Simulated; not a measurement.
# ZrB2Ni2, PBE: a self-consistent calculation at fixed positions

Program: an electronic-structure code (development build), plane waves with its own PAW datasets. The cell is a known structure type with other elements put in, then strained and with its atoms displaced. It was generated, and needn't be a real material.

## Input

Lengths are in Å, energies in eV and positions fractional. Keys for the starting density, mixing and convergence are left out.

```yaml
crystal:
  lattice:
    - [-0.000162, 3.3633, -0.00161]
    - [3.362261, -0.000162, 0.007626]
    - [1.671207, 1.683648, -4.344287]
  atoms:
    - { symbol: Zr, position: [0.988068, 0.976081, 0.002496] }
    - { symbol: B, position: [0.356, 0.379339, 0.252918] }
    - { symbol: B, position: [0.622537, 0.664367, 0.751209] }
    - { symbol: Ni, position: [0.765585, 0.267879, 0.463139] }
    - { symbol: Ni, position: [0.264903, 0.743705, 0.506907] }
kpoints:
  mp_grid: { grid: [6, 6, 4], shift: [0.0, 0.0, 0.5] }
magnetization:
  spin_polarized: false
scf:
  occupations: { method: fermi_dirac }
  lower_state_search: "off"
hamiltonian:
  pseudopotentials: { kind: paw }
  xc: pbe
basis:
  ecutwfc: 420
```

## Result

- Free energy: -16177.2605 eV per cell, -3235.4521 eV per atom (its zero depends on the PAW datasets)
- Energy extrapolated to zero smearing: -16177.2041 eV per cell
- Valence electrons: 54
- k-points at the start of the run: 72
- Spin: not polarised

Electrons near each atom are the smooth valence density's integral over a sphere (radii in Å: Zr 1.40, B 1.15, Ni 1.38). The spheres may overlap, only waves up to 11 Å⁻¹ are summed, and the values aren't ionic charges.

| Atom | Electrons |
|---|---|
| Zr 1 | 10.37 |
| B 2 | 3.33 |
| B 3 | 3.13 |
| Ni 4 | 18.88 |
| Ni 5 | 18.82 |

Long-wave Fourier components of the smooth valence density, as its integral over the cell times exp(-iG·r), in electrons:

| h k l | d, Å | Re | Im |
|---|---|---|---|
| 0 0 1 | 4.347 | -22.4 | -3.05 |
| 0 1 0 | 3.141 | 2.22 | 1.31 |
| 1 0 1 | 3.138 | 7.80 | 0.25 |
| 1 0 0 | 3.136 | 4.30 | 0.33 |
| 0 1 1 | 3.131 | 2.15 | 1.13 |
| 1 -1 0 | 2.378 | -17.7 | 1.49 |
| 1 1 1 | 2.378 | -17.9 | 1.64 |
| 0 1 -1 | 2.200 | 9.62 | -0.15 |
| 1 0 2 | 2.196 | -1.32 | -0.35 |
| 1 0 -1 | 2.195 | 1.73 | 1.04 |
| 0 1 2 | 2.190 | 9.01 | 0.97 |
| 0 0 2 | 2.174 | 23.3 | 3.96 |
| 1 -1 1 | 2.090 | 24.4 | 0.39 |
| 1 1 0 | 2.088 | 24.4 | -2.07 |

This state isn't known to be the ground state.
